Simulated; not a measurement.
# Ir2Mo2, PBE0 with spin-orbit coupling: a self-consistent calculation at fixed positions

Program: an electronic-structure code (development build), plane waves with its own PAW datasets. The cell is strained, with displaced atoms. It was generated, and needn't be a real material.

## Input

Lengths are in Å, energies in eV and positions fractional. Keys for the starting density, mixing and convergence are left out.

```yaml
crystal:
  lattice:
    - [4.215454, -0.015997, 0.033723]
    - [-0.00994, 2.581465, 0.024405]
    - [0.036578, 0.042603, 4.815582]
  atoms:
    - { symbol: Ir, position: [0.211162, 0.44264, 0.671592] }
    - { symbol: Ir, position: [0.793077, 0.462859, 0.359944] }
    - { symbol: Mo, position: [0.2626, 0.916602, 0.163135] }
    - { symbol: Mo, position: [0.73809, 0.974842, 0.830099] }
kpoints:
  mp_grid: { grid: [3, 4, 2], shift: [0, 0, 0] }
magnetization:
  noncollinear: true
  spin_orbit: true
scf:
  occupations: { method: fermi_dirac }
hamiltonian:
  pseudopotentials: { kind: paw_fr }
  xc: pbe0
basis:
  ecutwfc: 420
```

## Result

The hybrid ran on the mesh above. Its free energy and density were then corrected to a 4×7×4 mesh, by adding the change that a PBE run showed between the two meshes.

- Free energy: -33800.7852 eV per cell, -8450.1963 eV per atom (its zero depends on the PAW datasets)
- Valence electrons: 62
- k-points at the start of the run: 14
- Spin: spinor wavefunctions, with every site's spin moment under 0.01 μB

Electrons near each atom are the smooth valence density's integral over a sphere (radii in Å: Ir 1.40, Mo 1.40). The spheres may overlap, only waves up to 11 Å⁻¹ are summed, and the values aren't ionic charges.

| Atom | Electrons |
|---|---|
| Ir 1 | 16.87 |
| Ir 2 | 16.80 |
| Mo 3 | 13.31 |
| Mo 4 | 13.44 |

Long-wave Fourier components of the smooth valence density, as its integral over the cell times exp(-iG·r), in electrons:

| h k l | d, Å | Re | Im |
|---|---|---|---|
| 0 0 1 | 4.814 | -4.19 | 1.74 |
| 1 0 0 | 4.215 | 4.98 | -0.08 |
| 1 0 1 | 3.196 | -0.99 | -1.87 |
| 1 0 -1 | 3.147 | -6.23 | -2.02 |
| 0 1 0 | 2.581 | -4.07 | -0.66 |
| 0 0 2 | 2.407 | -11.5 | 0.89 |
| 0 1 1 | 2.292 | 15.1 | 4.22 |
| 0 1 -1 | 2.258 | 9.77 | 3.79 |
| 1 -1 0 | 2.209 | -4.98 | 1.71 |
| 1 1 0 | 2.193 | -3.05 | -0.80 |
| 2 0 0 | 2.107 | -20.1 | 0.32 |
| 1 0 2 | 2.105 | -19.8 | 2.26 |
| 1 0 -2 | 2.076 | 17.7 | 1.39 |
| 1 1 1 | 2.014 | -13.4 | -3.74 |

This state isn't known to be the ground state.
